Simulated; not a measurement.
# O8Li6V2, a composed functional: a self-consistent calculation at fixed positions

Program: an electronic-structure code (development build), plane waves with its own PAW datasets. The cell is a slab in vacuum. It was generated, and needn't be a real material.

## Input

Lengths are in Å, energies in eV and positions fractional. Keys for the starting density, mixing and convergence are left out.

```yaml
crystal:
  lattice:
    - [5.553595, 0.0, 0.0]
    - [0.024679, -6.648851, 0.0]
    - [0.0, 0.0, 20.29608173]
  atoms:
    - { symbol: O, position: [0.161908, 0.481694, 0.54796368] }
    - { symbol: O, position: [0.812334, 0.002058, 0.41880005] }
    - { symbol: O, position: [0.677954, 0.23129, 0.55333331] }
    - { symbol: O, position: [0.326608, 0.258928, 0.43072778] }
    - { symbol: O, position: [0.675826, 0.746037, 0.55218094] }
    - { symbol: O, position: [0.292235, 0.725044, 0.42802024] }
    - { symbol: Li, position: [0.826175, 0.553924, 0.57922455] }
    - { symbol: Li, position: [0.153083, 0.967487, 0.45298387] }
    - { symbol: V, position: [0.824378, 0.014519, 0.58119995], spin: 2.0 }
    - { symbol: V, position: [0.188309, 0.477724, 0.46394537], spin: -2.0 }
    - { symbol: O, position: [0.145531, 0.947439, 0.55895569] }
    - { symbol: O, position: [0.867493, 0.49854, 0.42896903] }
    - { symbol: Li, position: [0.333031, 0.251381, 0.57501539] }
    - { symbol: Li, position: [0.700575, 0.225666, 0.44338827] }
    - { symbol: Li, position: [0.34841, 0.732337, 0.56807067] }
    - { symbol: Li, position: [0.693836, 0.765559, 0.44613565] }
kpoints:
  mp_grid: { grid: [3, 3, 1], shift: [0.0, 0.0, 0.0] }
magnetization:
  spin_polarized: true
scf:
  occupations: { method: fermi_dirac, width: 0.0173 }
hamiltonian:
  pseudopotentials: { kind: paw }
  xc: { exchange: { slater: 0.64, rpbe: 0.36 }, correlation: vwn5 }
efield:
  axis: 3
  dipole_correction: true
  amplitude: -0.072
basis:
  ecutwfc: 420
```

## Result

- Free energy: -11515.4629 eV per cell, -719.7164 eV per atom (its zero depends on the PAW datasets)
- Energy extrapolated to zero smearing: -11515.4592 eV per cell
- Valence electrons: 92
- k-points at the start of the run: 5
- Spin: collinear
- Total spin moment of the cell: about 0.0 μB

Electrons near each atom are the smooth valence density's integral over a sphere (radii in Å: O 0.95, Li 1.40, V 1.40). The spheres may overlap, only waves up to 11 Å⁻¹ are summed, and the values aren't ionic charges. The spin moments are the program's own, from other spheres that don't overlap.

| Atom | Electrons | Spin moment, μB |
|---|---|---|
| O 1 | 5.76 | -0.01 |
| O 2 | 5.43 | -0.69 |
| O 3 | 5.64 | -0.07 |
| O 4 | 5.58 | -0.02 |
| O 5 | 5.62 | -0.06 |
| O 6 | 5.52 | -0.15 |
| Li 7 | 3.91 | 0.00 |
| Li 8 | 3.29 | 0.00 |
| V 9 | 12.73 | 0.83 |
| V 10 | 13.64 | 0.05 |
| O 11 | 5.58 | -0.07 |
| O 12 | 5.50 | -0.19 |
| Li 13 | 3.16 | 0.00 |
| Li 14 | 3.80 | 0.00 |
| Li 15 | 3.72 | 0.00 |
| Li 16 | 3.40 | 0.00 |

Long-wave Fourier components of the smooth valence density, as its integral over the cell times exp(-iG·r), in electrons:

| h k l | d, Å | Re | Im |
|---|---|---|---|
| 0 0 1 | 20.296 | -83.9 | 1.45 |
| 0 0 2 | 10.148 | 61.9 | -2.29 |
| 0 0 3 | 6.765 | -31.8 | 2.30 |
| 0 1 0 | 6.649 | -0.45 | -0.07 |
| 0 1 1 | 6.319 | 1.11 | 6.65 |
| 0 1 -1 | 6.319 | 2.18 | -6.49 |
| 0 1 2 | 5.561 | -3.60 | -11.6 |
| 0 1 -2 | 5.561 | -5.78 | 11.4 |
| 1 0 0 | 5.554 | 10.7 | 0.07 |
| 1 0 1 | 5.357 | -15.3 | 1.62 |
| 1 0 -1 | 5.357 | -3.96 | 0.43 |
| 0 0 4 | 5.074 | 0.78 | -1.61 |
| 1 0 2 | 4.872 | 17.0 | -4.67 |
| 1 0 -2 | 4.872 | -3.14 | -3.02 |

This state isn't known to be the ground state.
